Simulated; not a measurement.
# SrFe2As2, a composed functional: a self-consistent calculation at fixed positions

Program: an electronic-structure code (development build), plane waves with its own PAW datasets. The cell matches entry 9016523 of the Crystallography Open Database, at 0.981 times its volume per atom.

## Input

Lengths are in Å, energies in eV and positions fractional. Keys for the starting density, mixing and convergence are left out.

```yaml
crystal:
  lattice:
    - [-2.771708, 2.741498, 0.0]
    - [0.0, 2.741498, 6.109801]
    - [2.771708, 2.741498, 0.0]
  atoms:
    - { symbol: Sr, position: [0.0, 0.0, 0.0] }
    - { symbol: Fe, position: [0.75, 0.5, 0.25] }
    - { symbol: Fe, position: [0.25, 0.5, 0.75] }
    - { symbol: As, position: [0.6388, 0.7224, 0.6388] }
    - { symbol: As, position: [0.3612, 0.2776, 0.3612] }
kpoints:
  mp_grid: { grid: [3, 2, 3], shift: [0, 0, 0] }
magnetization:
  spin_polarized: false
scf:
  occupations: { method: fermi_dirac, width: 0.0178 }
hamiltonian:
  pseudopotentials: { kind: paw }
  xc: { exchange: pbesol, correlation: pbesol, exx: { coeff: 0.299 } }
basis:
  ecutwfc: 420
```

## Result

The hybrid ran on the mesh above. Its free energy and density were then corrected to a 5×3×5 mesh, by adding the change that a PBEsol run showed between the two meshes.

- Free energy: -22086.0675 eV per cell, -4417.2135 eV per atom (its zero depends on the PAW datasets)
- Valence electrons: 72
- k-points at the start of the run: 8
- Spin: not polarised

Electrons near each atom are the smooth valence density's integral over a sphere (radii in Å: Sr 1.40, Fe 1.40, As 1.40). The spheres may overlap, only waves up to 11 Å⁻¹ are summed, and the values aren't ionic charges.

| Atom | Electrons |
|---|---|
| Sr 1 | 8.04 |
| Fe 2 | 15.99 |
| Fe 3 | 15.99 |
| As 4 | 14.37 |
| As 5 | 14.37 |

Long-wave Fourier components of the smooth valence density, as its integral over the cell times exp(-iG·r), in electrons:

| h k l | d, Å | Re | Im |
|---|---|---|---|
| 0 1 0 | 6.110 | -26.2 | 0.00 |
| 1 0 0 | 3.714 | -8.89 | 0.00 |
| 1 1 0 | 3.714 | -8.89 | 0.00 |
| 0 0 1 | 3.714 | -8.89 | 0.00 |
| 0 1 1 | 3.714 | -8.89 | 0.00 |
| 0 2 0 | 3.055 | 8.60 | 0.00 |
| 0 1 -1 | 2.816 | 20.8 | 0.00 |
| 0 2 1 | 2.816 | 20.8 | 0.00 |
| 1 2 0 | 2.816 | 20.8 | 0.00 |
| 1 -1 0 | 2.816 | 20.8 | 0.00 |
| 1 0 -1 | 2.772 | 1.39 | 0.00 |
| 1 1 1 | 2.741 | 1.37 | 0.00 |
| 1 1 -1 | 2.524 | 21.2 | 0.00 |
| 1 -1 -1 | 2.524 | 21.2 | 0.00 |

This state isn't known to be the ground state.
